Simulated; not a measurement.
# Sr5Ba2LaS6, r2SCAN: a self-consistent calculation at fixed positions

Program: an electronic-structure code (development build), plane waves with its own PAW datasets. The cell is a known structure type with other elements put in, at an estimated volume. It was generated, and needn't be a real material.

## Input

Lengths are in Å, energies in eV and positions fractional. Keys for the starting density, mixing and convergence are left out.

```yaml
crystal:
  lattice:
    - [0.0, 4.435232, 0.0]
    - [7.293644, -2.217616, 0.0]
    - [0.986081, 0.0, -11.718399]
  atoms:
    - { symbol: Sr, position: [0.01946, 0.03892, 0.7454] }
    - { symbol: Sr, position: [0.98054, 0.96108, 0.2546] }
    - { symbol: Sr, position: [0.0, 0.0, 0.0] }
    - { symbol: Ba, position: [0.25106, 0.50212, 0.29239] }
    - { symbol: Ba, position: [0.74894, 0.49788, 0.70761] }
    - { symbol: La, position: [0.5, 0.0, 0.5] }
    - { symbol: S, position: [0.157, 0.314, 0.8984] }
    - { symbol: S, position: [0.843, 0.686, 0.1016] }
    - { symbol: S, position: [0.1336, 0.2672, 0.5515] }
    - { symbol: S, position: [0.8664, 0.7328, 0.4485] }
    - { symbol: Sr, position: [0.3505, 0.701, 0.96514] }
    - { symbol: Sr, position: [0.6495, 0.299, 0.03486] }
    - { symbol: S, position: [0.4136, 0.8272, 0.7437] }
    - { symbol: S, position: [0.5864, 0.1728, 0.2563] }
kpoints:
  mp_grid: { grid: [4, 3, 2], shift: [0.0, 0.0, 0.5] }
magnetization:
  spin_polarized: false
scf:
  occupations: { method: fermi_dirac, width: 0.0988 }
  lower_state_search: "off"
hamiltonian:
  pseudopotentials: { kind: paw }
  xc: r2scan
basis:
  ecutwfc: 500
```

## Result

- Free energy: -41424.3982 eV per cell, -2958.8856 eV per atom (its zero depends on the PAW datasets)
- Energy extrapolated to zero smearing: -41424.2790 eV per cell
- Valence electrons: 117
- k-points at the start of the run: 12
- Spin: not polarised

Electrons near each atom are the smooth valence density's integral over a sphere (radii in Å: Sr 1.40, Ba 1.40, La 1.40, S 1.32). The spheres may overlap, only waves up to 11 Å⁻¹ are summed, and the values aren't ionic charges.

| Atom | Electrons |
|---|---|
| Sr 1 | 8.28 |
| Sr 2 | 8.28 |
| Sr 3 | 8.49 |
| Ba 4 | 7.34 |
| Ba 5 | 7.34 |
| La 6 | 8.16 |
| S 7 | 5.59 |
| S 8 | 5.59 |
| S 9 | 5.35 |
| S 10 | 5.35 |
| Sr 11 | 8.26 |
| Sr 12 | 8.26 |
| S 13 | 5.48 |
| S 14 | 5.48 |

Long-wave Fourier components of the smooth valence density, as its integral over the cell times exp(-iG·r), in electrons:

| h k l | d, Å | Re | Im |
|---|---|---|---|
| 0 0 1 | 11.718 | 10.0 | 0.00 |
| 0 1 0 | 7.268 | 12.4 | 0.00 |
| 0 1 1 | 6.422 | -3.39 | 0.00 |
| 0 1 -1 | 5.957 | -4.15 | 0.00 |
| 0 0 2 | 5.859 | 3.17 | 0.00 |
| 0 1 2 | 4.761 | -1.53 | 0.00 |
| 0 1 -2 | 4.385 | 3.58 | 0.00 |
| 1 0 0 | 4.242 | 8.27 | 0.00 |
| 1 -1 0 | 4.242 | 8.27 | 0.00 |
| 1 0 1 | 4.020 | 6.89 | 0.00 |
| 1 -1 -1 | 4.020 | 6.89 | 0.00 |
| 1 0 -1 | 3.958 | -0.37 | 0.00 |
| 1 -1 1 | 3.958 | -0.37 | 0.00 |
| 0 0 3 | 3.906 | 12.1 | 0.00 |

This state isn't known to be the ground state.
